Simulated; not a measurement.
# SeK2, PBE0: a self-consistent calculation at fixed positions

Program: an electronic-structure code (development build), plane waves with its own PAW datasets. The cell is a known structure type with other elements put in, then strained and with its atoms displaced. It was generated, and needn't be a real material.

## Input

Lengths are in Å, energies in eV and positions fractional. Keys for the starting density, mixing and convergence are left out.

```yaml
crystal:
  lattice:
    - [-0.026856, 3.792332, 3.785431]
    - [3.760652, -0.036254, 3.79483]
    - [3.78068, 3.821759, -0.056283]
  atoms:
    - { symbol: Se, position: [0.039883, 0.002293, 0.010859] }
    - { symbol: K, position: [0.277333, 0.238984, 0.217878] }
    - { symbol: K, position: [0.774478, 0.703464, 0.775155] }
kpoints:
  mp_grid: { grid: [3, 3, 2], shift: [0, 0, 0] }
magnetization:
  spin_polarized: false
scf:
  occupations: { method: fermi_dirac }
hamiltonian:
  pseudopotentials: { kind: paw }
  xc: pbe0
basis:
  ecutwfc: 420
```

## Result

The hybrid ran on the mesh above. Its free energy and density were then corrected to a 4×4×4 mesh, by adding the change that a PBE run showed between the two meshes.

- Free energy: -8551.6549 eV per cell, -2850.5516 eV per atom (its zero depends on the PAW datasets)
- Valence electrons: 34
- k-points at the start of the run: 10
- Spin: not polarised

Electrons near each atom are the smooth valence density's integral over a sphere (radii in Å: Se 1.40, K 1.40). The spheres may overlap, only waves up to 11 Å⁻¹ are summed, and the values aren't ionic charges.

| Atom | Electrons |
|---|---|
| Se 1 | 15.05 |
| K 2 | 7.85 |
| K 3 | 7.86 |

Long-wave Fourier components of the smooth valence density, as its integral over the cell times exp(-iG·r), in electrons:

| h k l | d, Å | Re | Im |
|---|---|---|---|
| 0 0 1 | 4.439 | 15.9 | -0.88 |
| 0 1 0 | 4.408 | 12.1 | -0.46 |
| 1 0 0 | 4.394 | 13.0 | -3.33 |
| 1 1 1 | 4.352 | 12.0 | -4.45 |
| 1 0 1 | 3.825 | 0.16 | -2.27 |
| 1 1 0 | 3.818 | 0.15 | -3.50 |
| 0 1 1 | 3.784 | 0.73 | -3.44 |
| 0 1 -1 | 2.725 | 18.8 | 1.93 |
| 1 0 -1 | 2.704 | 18.7 | -3.48 |
| 1 -1 0 | 2.693 | 18.3 | -5.39 |
| 1 1 2 | 2.687 | 18.0 | -3.39 |
| 2 1 1 | 2.679 | 17.3 | -6.63 |
| 1 2 1 | 2.671 | 18.1 | -1.44 |
| 1 1 -1 | 2.319 | 6.41 | -1.72 |

This state isn't known to be the ground state.
